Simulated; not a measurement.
# O4EuClYb2, PBE: a self-consistent calculation at fixed positions

Program: an electronic-structure code (development build), plane waves with its own PAW datasets. The cell is a known structure type with other elements put in, then strained and with its atoms displaced. It was generated, and needn't be a real material.

## Input

Lengths are in Å, energies in eV and positions fractional. Keys for the starting density, mixing and convergence are left out.

```yaml
crystal:
  lattice:
    - [3.776459, 0.039414, 0.026722]
    - [0.039414, 3.779811, -0.008265]
    - [0.061389, -0.018987, 8.694066]
  atoms:
    - { symbol: O, position: [0.493027, 0.998906, 0.839949] }
    - { symbol: O, position: [0.972688, 0.530267, 0.837437] }
    - { symbol: O, position: [0.496678, 0.011168, 0.160573] }
    - { symbol: O, position: [0.997708, 0.488375, 0.1572] }
    - { symbol: Eu, position: [0.983146, 0.002398, 0.002508] }
    - { symbol: Cl, position: [0.992178, 0.013711, 0.49245] }
    - { symbol: Yb, position: [0.483619, 0.515639, 0.712143] }
    - { symbol: Yb, position: [0.497814, 0.504628, 0.28303] }
kpoints:
  mp_grid: { grid: [5, 5, 2], shift: [0.5, 0.0, 0.5] }
magnetization:
  spin_polarized: false
scf:
  occupations: { method: fermi_dirac }
  lower_state_search: "off"
hamiltonian:
  pseudopotentials: { kind: paw }
  xc: pbe
basis:
  ecutwfc: 420
```

## Result

- Free energy: -39711.6757 eV per cell, -4963.9595 eV per atom (its zero depends on the PAW datasets)
- Energy extrapolated to zero smearing: -39711.2093 eV per cell
- Valence electrons: 96
- k-points at the start of the run: 25
- Spin: not polarised

Electrons near each atom are the smooth valence density's integral over a sphere (radii in Å: O 0.95, Eu 1.40, Cl 1.28, Yb 1.40). The spheres may overlap, only waves up to 11 Å⁻¹ are summed, and the values aren't ionic charges.

| Atom | Electrons |
|---|---|
| O 1 | 5.70 |
| O 2 | 5.70 |
| O 3 | 5.72 |
| O 4 | 5.72 |
| Eu 5 | 14.88 |
| Cl 6 | 6.20 |
| Yb 7 | 22.28 |
| Yb 8 | 22.31 |

Long-wave Fourier components of the smooth valence density, as its integral over the cell times exp(-iG·r), in electrons:

| h k l | d, Å | Re | Im |
|---|---|---|---|
| 0 0 1 | 8.693 | 11.8 | -0.60 |
| 0 0 2 | 4.347 | -27.0 | -1.11 |
| 0 1 0 | 3.779 | -20.6 | 2.04 |
| 1 0 0 | 3.776 | -20.8 | -0.10 |
| 1 0 1 | 3.481 | 15.3 | 1.61 |
| 0 1 -1 | 3.472 | 17.0 | 0.01 |
| 0 1 1 | 3.460 | 11.8 | -0.39 |
| 1 0 -1 | 3.445 | 13.2 | 1.82 |
| 0 0 3 | 2.898 | 8.34 | -0.41 |
| 1 0 2 | 2.871 | 40.2 | 3.21 |
| 0 1 -2 | 2.858 | 41.9 | -3.44 |
| 0 1 2 | 2.845 | 40.1 | -1.30 |
| 1 0 -2 | 2.831 | 42.0 | 1.86 |
| 1 1 0 | 2.699 | 25.4 | 0.22 |

This state isn't known to be the ground state.
